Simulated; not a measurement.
# TbAs, a composed functional: a self-consistent calculation at fixed positions

Program: an electronic-structure code (development build), plane waves with its own PAW datasets. The cell is strained, with displaced atoms. It was generated, and needn't be a real material.

## Input

Lengths are in Å, energies in eV and positions fractional. Keys for the starting density, mixing and convergence are left out.

```yaml
crystal:
  lattice:
    - [-0.018686, 3.032542, 2.758236]
    - [2.901037, 0.013907, 2.725643]
    - [2.979309, 3.078221, -0.064365]
  atoms:
    - { symbol: Tb, position: [0.961911, 0.988635, 0.052159], spin: 6.0 }
    - { symbol: As, position: [0.484242, 0.487638, 0.488662] }
kpoints:
  mp_grid: { grid: [3, 3, 3], shift: [0, 0, 0] }
magnetization:
  spin_polarized: true
scf:
  occupations: { method: fermi_dirac, width: 0.1017 }
hamiltonian:
  pseudopotentials: { kind: paw }
  xc:
    exchange: pbe
    correlation: pbe
    exx: { coeff: 0.272, omega: 0.133 }
basis:
  ecutwfc: 420
```

## Result

The hybrid ran on the mesh above. Its free energy and density were then corrected to a 5×5×5 mesh, by adding the change that a PBE run showed between the two meshes.

- Free energy: -14806.2878 eV per cell, -7403.1439 eV per atom (its zero depends on the PAW datasets)
- Valence electrons: 34
- k-points at the start of the run: 14
- Spin: collinear
- Total spin moment of the cell: about 6.0 μB

Electrons near each atom are the smooth valence density's integral over a sphere (radii in Å: Tb 1.40, As 1.40). The spheres may overlap, only waves up to 11 Å⁻¹ are summed, and the values aren't ionic charges. The spin moments are the program's own, from other spheres that don't overlap.

| Atom | Electrons | Spin moment, μB |
|---|---|---|
| Tb 1 | 16.65 | 6.01 |
| As 2 | 14.35 | -0.07 |

Long-wave Fourier components of the smooth valence density, as its integral over the cell times exp(-iG·r), in electrons:

| h k l | d, Å | Re | Im |
|---|---|---|---|
| 0 0 1 | 3.442 | 0.88 | -4.89 |
| 1 0 0 | 3.374 | 1.21 | 1.88 |
| 1 1 1 | 3.337 | 1.83 | -2.90 |
| 0 1 0 | 3.320 | 1.49 | 0.04 |
| 1 0 1 | 3.048 | 21.7 | 0.74 |
| 0 1 1 | 2.948 | 20.8 | -1.33 |
| 1 1 0 | 2.773 | 19.6 | 4.92 |
| 1 1 2 | 2.140 | 15.0 | -0.41 |
| 1 -1 0 | 2.098 | 15.4 | 1.50 |
| 0 1 -1 | 2.062 | 14.6 | 3.12 |
| 1 0 -1 | 2.055 | 13.9 | 4.42 |
| 2 1 1 | 2.041 | 14.4 | 4.16 |
| 1 2 1 | 1.986 | 14.2 | 2.64 |
| 1 0 2 | 1.837 | -0.08 | -4.30 |

This state isn't known to be the ground state. An open f shell has many self-consistent states, and a run often ends in a higher one.
